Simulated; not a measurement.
# DyN, PBE: a self-consistent calculation at fixed positions

Program: an electronic-structure code (development build), plane waves with its own PAW datasets. The cell is a known structure type with other elements put in, then strained and with its atoms displaced. It was generated, and needn't be a real material.

## Input

Lengths are in Å, energies in eV and positions fractional. Keys for the starting density, mixing and convergence are left out.

```yaml
crystal:
  lattice:
    - [0.004726, 2.53607, 2.375223]
    - [2.462102, -0.087408, 2.467356]
    - [2.448141, 2.614242, -0.073446]
  atoms:
    - { symbol: Dy, position: [0.965042, 0.007022, 0.973122] }
    - { symbol: "N", position: [0.464487, 0.565706, 0.488692] }
kpoints:
  mp_grid: { grid: [6, 6, 6], shift: [0.5, 0.5, 0.5] }
magnetization:
  spin_polarized: false
scf:
  occupations: { method: fermi_dirac }
  lower_state_search: "off"
hamiltonian:
  pseudopotentials: { kind: paw }
  xc: pbe
basis:
  ecutwfc: 420
```

## Result

- Free energy: -10988.3223 eV per cell, -5494.1612 eV per atom (its zero depends on the PAW datasets)
- Energy extrapolated to zero smearing: -10987.9807 eV per cell
- Valence electrons: 25
- k-points at the start of the run: 108
- Spin: not polarised

Electrons near each atom are the smooth valence density's integral over a sphere (radii in Å: Dy 1.40, N 1.02). The spheres may overlap, only waves up to 11 Å⁻¹ are summed, and the values aren't ionic charges.

| Atom | Electrons |
|---|---|
| Dy 1 | 17.98 |
| N 2 | 4.74 |

Long-wave Fourier components of the smooth valence density, as its integral over the cell times exp(-iG·r), in electrons:

| h k l | d, Å | Re | Im |
|---|---|---|---|
| 0 1 0 | 2.966 | 9.36 | 0.84 |
| 0 0 1 | 2.943 | 8.87 | 1.85 |
| 1 1 1 | 2.836 | 8.14 | 4.50 |
| 1 0 0 | 2.828 | 8.61 | 1.91 |
| 1 0 1 | 2.615 | 13.5 | 5.20 |
| 1 1 0 | 2.454 | 13.3 | 1.32 |
| 0 1 1 | 2.453 | 13.3 | 0.35 |
| 0 1 -1 | 1.851 | 9.08 | -2.45 |
| 1 -1 0 | 1.792 | 8.40 | 2.89 |
| 1 1 2 | 1.786 | 7.99 | 3.52 |
| 1 2 1 | 1.741 | 8.02 | 1.32 |
| 2 1 1 | 1.734 | 7.41 | 3.90 |
| 1 0 -1 | 1.728 | 8.40 | 0.58 |
| 1 -1 1 | 1.590 | 4.66 | 1.81 |

This state isn't known to be the ground state.
